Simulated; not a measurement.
# NbCsTe3, PBE: a self-consistent calculation at fixed positions

Program: an electronic-structure code (development build), plane waves with its own PAW datasets. The cell is a known structure type with other elements put in, at an estimated volume. It was generated, and needn't be a real material.

## Input

Lengths are in Å, energies in eV and positions fractional. Keys for the starting density, mixing and convergence are left out.

```yaml
crystal:
  lattice:
    - [-3.615669, 0.0, 3.630266]
    - [0.0, -5.040485, 0.0]
    - [3.615669, 0.0, 3.630266]
  atoms:
    - { symbol: Nb, position: [0.0, 0.0, 0.0] }
    - { symbol: Cs, position: [0.517, 0.5, 0.517] }
    - { symbol: Te, position: [0.021, 0.5, 0.021] }
    - { symbol: Te, position: [0.031, 0.0, 0.539] }
    - { symbol: Te, position: [0.539, 0.0, 0.031] }
kpoints:
  mp_grid: { grid: [4, 4, 4], shift: [0.5, 0.5, 0.5] }
magnetization:
  spin_polarized: false
scf:
  occupations: { method: fermi_dirac }
  lower_state_search: "off"
hamiltonian:
  pseudopotentials: { kind: paw }
  xc: pbe
basis:
  ecutwfc: 420
```

## Result

- Free energy: -31161.9827 eV per cell, -6232.3965 eV per atom (its zero depends on the PAW datasets)
- Energy extrapolated to zero smearing: -31161.9048 eV per cell
- Valence electrons: 70
- k-points at the start of the run: 12
- Spin: not polarised

Electrons near each atom are the smooth valence density's integral over a sphere (radii in Å: Nb 1.40, Cs 1.40, Te 1.40). The spheres may overlap, only waves up to 11 Å⁻¹ are summed, and the values aren't ionic charges.

| Atom | Electrons |
|---|---|
| Nb 1 | 12.06 |
| Cs 2 | 6.75 |
| Te 3 | 14.41 |
| Te 4 | 14.44 |
| Te 5 | 14.44 |

Long-wave Fourier components of the smooth valence density, as its integral over the cell times exp(-iG·r), in electrons:

| h k l | d, Å | Re | Im |
|---|---|---|---|
| 1 0 0 | 5.124 | 17.3 | -0.41 |
| 0 0 1 | 5.124 | 17.3 | -0.41 |
| 0 1 0 | 5.040 | 17.2 | 0.00 |
| 1 0 1 | 3.630 | 3.02 | 5.64 |
| 1 0 -1 | 3.616 | 1.41 | 0.00 |
| 0 1 1 | 3.593 | 1.54 | 1.56 |
| 0 1 -1 | 3.593 | 1.54 | -1.56 |
| 1 1 0 | 3.593 | 1.54 | 1.56 |
| 1 -1 0 | 3.593 | 1.54 | 1.56 |
| 1 1 1 | 2.946 | -21.8 | 11.0 |
| 1 -1 1 | 2.946 | -21.8 | 11.0 |
| 1 1 -1 | 2.938 | -23.9 | 0.00 |
| 1 -1 -1 | 2.938 | -23.9 | 0.00 |
| 2 0 0 | 2.562 | 29.8 | -9.33 |

This state isn't known to be the ground state.
